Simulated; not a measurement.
# Br2Cl6, r2SCAN: a self-consistent calculation at fixed positions

Program: an electronic-structure code (development build), plane waves with its own PAW datasets. The cell is a known structure type with other elements put in, at an estimated volume. It was generated, and needn't be a real material.

## Input

Lengths are in Å, energies in eV and positions fractional. Keys for the starting density, mixing and convergence are left out.

```yaml
crystal:
  lattice:
    - [3.292485, 5.702747, 0.0]
    - [-3.292485, 5.702747, 0.0]
    - [-3.292485, 1.900912, 6.304492]
  atoms:
    - { symbol: Br, position: [0.33333, 0.33334, 0.99999] }
    - { symbol: Br, position: [0.66667, 0.66666, 1.0e-05] }
    - { symbol: Cl, position: [0.436, 0.486, 0.234] }
    - { symbol: Cl, position: [0.078, 0.202, 0.234] }
    - { symbol: Cl, position: [0.72, 0.844, 0.234] }
    - { symbol: Cl, position: [0.564, 0.514, 0.766] }
    - { symbol: Cl, position: [0.922, 0.798, 0.766] }
    - { symbol: Cl, position: [0.28, 0.156, 0.766] }
kpoints:
  mp_grid: { grid: [4, 4, 3], shift: [0.0, 0.0, 0.5] }
magnetization:
  spin_polarized: false
scf:
  occupations: { method: fermi_dirac }
  lower_state_search: "off"
hamiltonian:
  pseudopotentials: { kind: paw }
  xc: r2scan
basis:
  ecutwfc: 500
```

## Result

- Free energy: -12082.6685 eV per cell, -1510.3336 eV per atom (its zero depends on the PAW datasets)
- Energy extrapolated to zero smearing: -12082.5167 eV per cell
- Valence electrons: 56
- k-points at the start of the run: 26
- Spin: not polarised

Electrons near each atom are the smooth valence density's integral over a sphere (radii in Å: Br 1.40, Cl 1.28). The spheres may overlap, only waves up to 11 Å⁻¹ are summed, and the values aren't ionic charges.

| Atom | Electrons |
|---|---|
| Br 1 | 5.82 |
| Br 2 | 5.82 |
| Cl 3 | 6.05 |
| Cl 4 | 6.05 |
| Cl 5 | 6.05 |
| Cl 6 | 6.05 |
| Cl 7 | 6.05 |
| Cl 8 | 6.05 |

Long-wave Fourier components of the smooth valence density, as its integral over the cell times exp(-iG·r), in electrons:

| h k l | d, Å | Re | Im |
|---|---|---|---|
| 0 0 1 | 6.304 | 14.5 | 0.00 |
| 0 1 1 | 5.460 | -7.55 | 0.00 |
| 1 1 0 | 5.460 | -7.55 | 0.00 |
| 1 0 0 | 5.460 | -7.55 | 0.00 |
| 0 1 0 | 4.883 | -6.15 | 0.00 |
| 1 1 1 | 4.883 | -6.15 | 0.00 |
| 1 0 -1 | 4.883 | -6.15 | 0.00 |
| 1 1 -1 | 3.640 | -2.65 | 0.00 |
| 0 1 2 | 3.640 | -2.65 | 0.00 |
| 1 0 1 | 3.640 | -2.65 | 0.00 |
| 1 2 1 | 3.292 | -5.19 | 0.00 |
| 1 -1 -1 | 3.292 | -5.19 | 0.00 |
| 2 1 0 | 3.292 | -5.19 | 0.00 |
| 0 1 -1 | 3.152 | -1.40 | 0.00 |

This state isn't known to be the ground state.
